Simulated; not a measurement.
# PClGa2, r2SCAN: a self-consistent calculation at fixed positions

Program: an electronic-structure code (development build), plane waves with its own PAW datasets. The cell is a known structure type with other elements put in, at an estimated volume. It was generated, and needn't be a real material.

## Input

Lengths are in Å, energies in eV and positions fractional. Keys for the starting density, mixing and convergence are left out.

```yaml
crystal:
  lattice:
    - [2.022602, 3.503247, 0.0]
    - [-2.022602, 3.503247, 0.0]
    - [-2.022602, 1.167746, 6.612437]
  atoms:
    - { symbol: P, position: [0.5, 0.0, 0.5] }
    - { symbol: Cl, position: [0.0, 0.0, 0.0] }
    - { symbol: Ga, position: [0.245, 0.51, 0.735] }
    - { symbol: Ga, position: [0.755, 0.49, 0.265] }
kpoints:
  mp_grid: { grid: [5, 5, 3], shift: [0.0, 0.5, 0.0] }
magnetization:
  spin_polarized: false
scf:
  occupations: { method: fermi_dirac, width: 0.0712 }
  lower_state_search: "off"
hamiltonian:
  pseudopotentials: { kind: paw }
  xc: r2scan
basis:
  ecutwfc: 500
```

## Result

- Free energy: -9423.6396 eV per cell, -2355.9099 eV per atom (its zero depends on the PAW datasets)
- Energy extrapolated to zero smearing: -9423.6231 eV per cell
- Valence electrons: 38
- k-points at the start of the run: 24
- Spin: not polarised

Electrons near each atom are the smooth valence density's integral over a sphere (radii in Å: P 1.39, Cl 1.28, Ga 1.40). The spheres may overlap, only waves up to 11 Å⁻¹ are summed, and the values aren't ionic charges.

| Atom | Electrons |
|---|---|
| P 1 | 4.15 |
| Cl 2 | 6.16 |
| Ga 3 | 11.60 |
| Ga 4 | 11.60 |

Long-wave Fourier components of the smooth valence density, as its integral over the cell times exp(-iG·r), in electrons:

| h k l | d, Å | Re | Im |
|---|---|---|---|
| 0 0 1 | 6.612 | -0.30 | 0.00 |
| 0 1 1 | 3.450 | 2.49 | 0.00 |
| 1 1 0 | 3.450 | 2.49 | 0.00 |
| 1 0 0 | 3.450 | 2.49 | 0.00 |
| 0 0 2 | 3.306 | -12.5 | 0.00 |
| 0 1 0 | 3.303 | -12.8 | 0.00 |
| 1 0 -1 | 3.303 | -12.8 | 0.00 |
| 1 1 1 | 3.303 | -12.8 | 0.00 |
| 0 1 2 | 2.861 | 22.2 | 0.00 |
| 1 0 1 | 2.861 | 22.2 | 0.00 |
| 1 1 -1 | 2.861 | 22.2 | 0.00 |
| 0 1 -1 | 2.626 | 4.29 | 0.00 |
| 1 0 -2 | 2.626 | 4.30 | 0.00 |
| 1 1 2 | 2.626 | 4.30 | 0.00 |

This state isn't known to be the ground state.
